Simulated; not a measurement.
# Se8Cu2V2K4, r2SCAN: a self-consistent calculation at fixed positions

Program: an electronic-structure code (development build), plane waves with its own PAW datasets. The cell is a slab in vacuum. It was generated, and needn't be a real material.

## Input

Lengths are in Å, energies in eV and positions fractional. Keys for the starting density, mixing and convergence are left out.

```yaml
crystal:
  lattice:
    - [7.185499, 0.0, 0.0]
    - [-3.114421, 13.716435, 0.0]
    - [0.0, 0.0, 21.07235073]
  atoms:
    - { symbol: Se, position: [0.942257, 0.973281, 0.49989737] }
    - { symbol: Se, position: [0.390416, 0.907257, 0.43167974] }
    - { symbol: Se, position: [0.426938, 0.647329, 0.40337218] }
    - { symbol: Se, position: [0.984717, 0.702313, 0.46340218] }
    - { symbol: Se, position: [0.763291, 0.294491, 0.55546076] }
    - { symbol: Se, position: [0.547423, 0.165252, 0.42095092] }
    - { symbol: Se, position: [0.514932, 0.41819, 0.44335768] }
    - { symbol: Se, position: [0.714184, 0.558654, 0.59004632] }
    - { symbol: Cu, position: [0.124073, 0.852485, 0.50109823], spin: 1.0 }
    - { symbol: Cu, position: [0.583171, 0.418569, 0.5528336], spin: -1.0 }
    - { symbol: V, position: [0.017967, 0.955873, 0.59662782], spin: -2.0 }
    - { symbol: V, position: [0.698904, 0.304431, 0.45113917], spin: 2.0 }
    - { symbol: K, position: [0.566492, 0.054336, 0.56163349] }
    - { symbol: K, position: [0.589983, 0.756313, 0.54124513] }
    - { symbol: K, position: [0.139105, 0.20196, 0.4922922] }
    - { symbol: K, position: [0.118249, 0.495932, 0.50826131] }
kpoints:
  mp_grid: { grid: [3, 2, 1], shift: [0.5, 0.5, 0.0] }
magnetization:
  spin_polarized: true
scf:
  occupations: { method: gaussian, width: 0.0103 }
hamiltonian:
  pseudopotentials: { kind: paw }
  xc: r2scan
efield:
  axis: 3
  dipole_correction: true
basis:
  ecutwfc: 500
```

## Result

- Free energy: -69092.3388 eV per cell, -4318.2712 eV per atom (its zero depends on the PAW datasets)
- Energy extrapolated to zero smearing: -69092.3388 eV per cell
- Valence electrons: 228
- k-points at the start of the run: 3
- Spin: collinear

Electrons near each atom are the smooth valence density's integral over a sphere (radii in Å: Se 1.40, Cu 1.40, V 1.40, K 1.40). The spheres may overlap, only waves up to 11 Å⁻¹ are summed, and the values aren't ionic charges. The spin moments are the program's own, from other spheres that don't overlap.

| Atom | Electrons | Spin moment, μB |
|---|---|---|
| Se 1 | 15.24 | 0.12 |
| Se 2 | 14.76 | 0.30 |
| Se 3 | 14.59 | 1.14 |
| Se 4 | 14.81 | -0.14 |
| Se 5 | 15.18 | -0.03 |
| Se 6 | 15.16 | -0.04 |
| Se 7 | 15.08 | 0.01 |
| Se 8 | 15.02 | 0.20 |
| Cu 9 | 18.62 | 0.10 |
| Cu 10 | 18.79 | 0.14 |
| V 11 | 12.11 | -2.30 |
| V 12 | 12.54 | 0.92 |
| K 13 | 7.79 | -0.02 |
| K 14 | 7.80 | -0.01 |
| K 15 | 7.79 | 0.00 |
| K 16 | 7.79 | 0.01 |

Long-wave Fourier components of the smooth valence density, as its integral over the cell times exp(-iG·r), in electrons:

| h k l | d, Å | Re | Im |
|---|---|---|---|
| 0 0 1 | 21.072 | -210 | -3.36 |
| 0 1 0 | 13.716 | -5.14 | 2.99 |
| 0 1 1 | 11.496 | 6.76 | -4.28 |
| 0 1 -1 | 11.496 | 0.48 | 0.10 |
| 0 0 2 | 10.536 | 161 | 6.15 |
| 0 1 2 | 8.356 | -5.20 | 5.03 |
| 0 1 -2 | 8.356 | 6.17 | -4.49 |
| 0 0 3 | 7.024 | -96.6 | -7.90 |
| 1 0 0 | 7.007 | -25.1 | 28.2 |
| 1 -1 0 | 6.888 | 0.62 | -61.6 |
| 0 2 0 | 6.858 | 7.26 | 31.1 |
| 1 0 1 | 6.649 | 0.52 | -7.09 |
| 1 0 -1 | 6.649 | 37.8 | -43.0 |
| 1 -1 1 | 6.548 | 7.47 | 72.7 |

This state isn't known to be the ground state.
